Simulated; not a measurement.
# Te4Ce2, a composed functional: a self-consistent calculation at fixed positions

Program: an electronic-structure code (development build), plane waves with its own PAW datasets. The cell matches entry 9008336 of the Crystallography Open Database, at 0.974 times its volume per atom.

## Input

Lengths are in Å, energies in eV and positions fractional. Keys for the starting density, mixing and convergence are left out.

```yaml
crystal:
  lattice:
    - [4.48115245, 0.0, 0.0]
    - [0.0, 4.48115245, 0.0]
    - [0.0, 0.0, 9.04161732]
  atoms:
    - { symbol: Te, position: [0.0, 0.0, 0.0] }
    - { symbol: Te, position: [0.5, 0.5, 0.0] }
    - { symbol: Te, position: [0.5, 0.0, 0.625] }
    - { symbol: Te, position: [0.0, 0.5, 0.375] }
    - { symbol: Ce, position: [0.5, 0.0, 0.26], spin: 1.0 }
    - { symbol: Ce, position: [0.0, 0.5, 0.74], spin: -1.0 }
kpoints:
  mp_grid: { grid: [4, 4, 2], shift: [0, 0, 0] }
magnetization:
  spin_polarized: true
scf:
  occupations: { method: fermi_dirac, width: 0.0167 }
hamiltonian:
  pseudopotentials: { kind: paw }
  xc: { exchange: pbesol, correlation: pbesol, exx: { coeff: 0.426 } }
basis:
  ecutwfc: 420
```

## Result

- Free energy: -40855.3497 eV per cell, -6809.2249 eV per atom (its zero depends on the PAW datasets)
- Energy extrapolated to zero smearing: -40855.3497 eV per cell
- Valence electrons: 88
- k-points at the start of the run: 12
- Spin: collinear
- Total spin moment of the cell: about 0.0 μB

Electrons near each atom are the smooth valence density's integral over a sphere (radii in Å: Te 1.40, Ce 1.40). The spheres may overlap, only waves up to 11 Å⁻¹ are summed, and the values aren't ionic charges. The spin moments are the program's own, from other spheres that don't overlap.

| Atom | Electrons | Spin moment, μB |
|---|---|---|
| Te 1 | 14.15 | 0.00 |
| Te 2 | 14.15 | 0.00 |
| Te 3 | 14.21 | 0.01 |
| Te 4 | 14.21 | -0.01 |
| Ce 5 | 9.18 | 1.00 |
| Ce 6 | 9.18 | -1.00 |

Long-wave Fourier components of the smooth valence density, as its integral over the cell times exp(-iG·r), in electrons:

| h k l | d, Å | Re | Im |
|---|---|---|---|
| 0 0 1 | 9.042 | 7.28 | 0.00 |
| 0 0 2 | 4.521 | 9.85 | 0.00 |
| 0 1 1 | 4.015 | 0.00 | 3.31 |
| 0 1 -1 | 4.015 | 0.00 | -3.31 |
| 1 0 1 | 4.015 | 0.00 | -3.31 |
| 1 0 -1 | 4.015 | 0.00 | 3.31 |
| 0 1 2 | 3.183 | 0.00 | -18.7 |
| 0 1 -2 | 3.183 | 0.00 | 18.7 |
| 1 0 2 | 3.183 | 0.00 | 18.7 |
| 1 0 -2 | 3.183 | 0.00 | -18.7 |
| 1 1 0 | 3.169 | -9.93 | 0.00 |
| 1 -1 0 | 3.169 | -9.93 | 0.00 |
| 0 0 3 | 3.014 | 33.7 | 0.00 |
| 1 1 1 | 2.990 | 32.5 | 0.00 |

This state isn't known to be the ground state. An open f shell has many self-consistent states, and a run often ends in a higher one.
